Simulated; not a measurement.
# Ge4Mg4Ba2, PBE0: a self-consistent calculation at fixed positions

Program: an electronic-structure code (development build), plane waves with its own PAW datasets. The cell is a known structure type with other elements put in, at an estimated volume. It was generated, and needn't be a real material.

## Input

Lengths are in Å, energies in eV and positions fractional. Keys for the starting density, mixing and convergence are left out.

```yaml
crystal:
  lattice:
    - [4.649015, 0.0, 0.0]
    - [0.0, 4.649015, 0.0]
    - [0.0, 0.0, 11.259913]
  atoms:
    - { symbol: Ge, position: [0.0, 0.5, 0.867] }
    - { symbol: Ge, position: [0.5, 0.0, 0.133] }
    - { symbol: Mg, position: [0.0, 0.0, 0.0] }
    - { symbol: Mg, position: [0.5, 0.5, 0.0] }
    - { symbol: Mg, position: [0.0, 0.5, 0.631] }
    - { symbol: Mg, position: [0.5, 0.0, 0.369] }
    - { symbol: Ba, position: [0.0, 0.5, 0.253] }
    - { symbol: Ba, position: [0.5, 0.0, 0.747] }
    - { symbol: Ge, position: [0.0, 0.0, 0.5] }
    - { symbol: Ge, position: [0.5, 0.5, 0.5] }
kpoints:
  mp_grid: { grid: [3, 3, 1], shift: [0, 0, 0] }
magnetization:
  spin_polarized: false
scf:
  occupations: { method: fermi_dirac }
hamiltonian:
  pseudopotentials: { kind: paw }
  xc: pbe0
basis:
  ecutwfc: 420
```

## Result

The hybrid ran on the mesh above. Its free energy and density were then corrected to a 4×4×2 mesh, by adding the change that a PBE run showed between the two meshes.

- Free energy: -36791.7761 eV per cell, -3679.1776 eV per atom (its zero depends on the PAW datasets)
- Valence electrons: 116
- k-points at the start of the run: 3
- Spin: not polarised

Electrons near each atom are the smooth valence density's integral over a sphere (radii in Å: Ge 1.40, Mg 1.40, Ba 1.40). The spheres may overlap, only waves up to 11 Å⁻¹ are summed, and the values aren't ionic charges.

| Atom | Electrons |
|---|---|
| Ge 1 | 13.01 |
| Ge 2 | 13.01 |
| Mg 3 | 8.96 |
| Mg 4 | 8.96 |
| Mg 5 | 9.06 |
| Mg 6 | 9.06 |
| Ba 7 | 7.38 |
| Ba 8 | 7.38 |
| Ge 9 | 12.82 |
| Ge 10 | 12.82 |

Long-wave Fourier components of the smooth valence density, as the integral over the cell of the density times exp(-iG·r), in electrons:

| h k l | d, Å | Re | Im |
|---|---|---|---|
| 0 0 1 | 11.260 | -3.04 | 0.00 |
| 0 0 2 | 5.630 | 24.4 | 0.00 |
| 0 1 1 | 4.297 | 0.00 | -17.9 |
| 0 1 -1 | 4.297 | 0.00 | 17.9 |
| 1 0 1 | 4.297 | 0.00 | 17.9 |
| 1 0 -1 | 4.297 | 0.00 | -17.9 |
| 0 0 3 | 3.753 | -11.1 | 0.00 |
| 0 1 2 | 3.585 | 0.00 | -6.53 |
| 0 1 -2 | 3.585 | 0.00 | 6.53 |
| 1 0 2 | 3.585 | 0.00 | 6.53 |
| 1 0 -2 | 3.585 | 0.00 | -6.53 |
| 1 1 0 | 3.287 | -7.90 | 0.00 |
| 1 -1 0 | 3.287 | -7.90 | 0.00 |
| 1 1 1 | 3.156 | -8.91 | 0.00 |

This state isn't known to be the ground state.
